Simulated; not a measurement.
# Ru2LiF6Ag3, r2SCAN: a self-consistent calculation at fixed positions

Program: an electronic-structure code (development build), plane waves with its own PAW datasets. The cell is a known structure type with other elements put in, at an estimated volume. It was generated, and needn't be a real material.

## Input

Lengths are in Å, energies in eV and positions fractional. Keys for the starting density, mixing and convergence are left out.

```yaml
crystal:
  lattice:
    - [2.6761, 4.626986, 0.0]
    - [2.6761, -4.626986, 0.0]
    - [1.810606, 0.0, -6.43455]
  atoms:
    - { symbol: Ru, position: [0.3337, 0.6663, 0.0] }
    - { symbol: Ru, position: [0.6663, 0.3337, 0.0] }
    - { symbol: Li, position: [0.0, 0.0, 0.0] }
    - { symbol: F, position: [0.39, 0.39, 0.848] }
    - { symbol: F, position: [0.61, 0.61, 0.152] }
    - { symbol: F, position: [0.7214, 0.0746, 0.836] }
    - { symbol: F, position: [0.9254, 0.2786, 0.164] }
    - { symbol: F, position: [0.2786, 0.9254, 0.164] }
    - { symbol: F, position: [0.0746, 0.7214, 0.836] }
    - { symbol: Ag, position: [0.8234, 0.1766, 0.5] }
    - { symbol: Ag, position: [0.1766, 0.8234, 0.5] }
    - { symbol: Ag, position: [0.5, 0.5, 0.5] }
kpoints:
  mp_grid: { grid: [4, 4, 3], shift: [0.5, 0.5, 0.0] }
magnetization:
  spin_polarized: false
scf:
  occupations: { method: fermi_dirac }
  lower_state_search: "off"
hamiltonian:
  pseudopotentials: { kind: paw }
  xc: r2scan
basis:
  ecutwfc: 500
```

## Result

- Free energy: -39652.1425 eV per cell, -3304.3452 eV per atom (its zero depends on the PAW datasets)
- Energy extrapolated to zero smearing: -39652.0972 eV per cell
- Valence electrons: 134
- k-points at the start of the run: 16
- Spin: not polarised

Electrons near each atom are the smooth valence density's integral over a sphere (radii in Å: Ru 1.40, Li 1.40, F 0.96, Ag 1.40). The spheres may overlap, only waves up to 11 Å⁻¹ are summed, and the values aren't ionic charges.

| Atom | Electrons |
|---|---|
| Ru 1 | 15.48 |
| Ru 2 | 15.48 |
| Li 3 | 3.10 |
| F 4 | 6.81 |
| F 5 | 6.81 |
| F 6 | 6.80 |
| F 7 | 6.80 |
| F 8 | 6.80 |
| F 9 | 6.80 |
| Ag 10 | 18.02 |
| Ag 11 | 18.02 |
| Ag 12 | 17.99 |

Long-wave Fourier components of the smooth valence density, as its integral over the cell times exp(-iG·r), in electrons:

| h k l | d, Å | Re | Im |
|---|---|---|---|
| 0 0 1 | 6.434 | 0.34 | 0.00 |
| 1 -1 0 | 4.627 | -16.2 | 0.00 |
| 0 1 0 | 4.502 | -12.8 | 0.00 |
| 1 0 0 | 4.502 | -12.8 | 0.00 |
| 0 1 1 | 4.183 | -8.43 | 0.00 |
| 1 0 1 | 4.183 | -8.43 | 0.00 |
| 1 -1 1 | 3.757 | -6.73 | 0.00 |
| 1 -1 -1 | 3.757 | -6.73 | 0.00 |
| 0 1 -1 | 3.336 | -8.71 | 0.00 |
| 1 0 -1 | 3.336 | -8.71 | 0.00 |
| 0 0 2 | 3.217 | 47.9 | 0.00 |
| 0 1 2 | 2.971 | -8.55 | 0.00 |
| 1 0 2 | 2.971 | -8.55 | 0.00 |
| 1 1 1 | 2.652 | -36.2 | 0.00 |

This state isn't known to be the ground state.
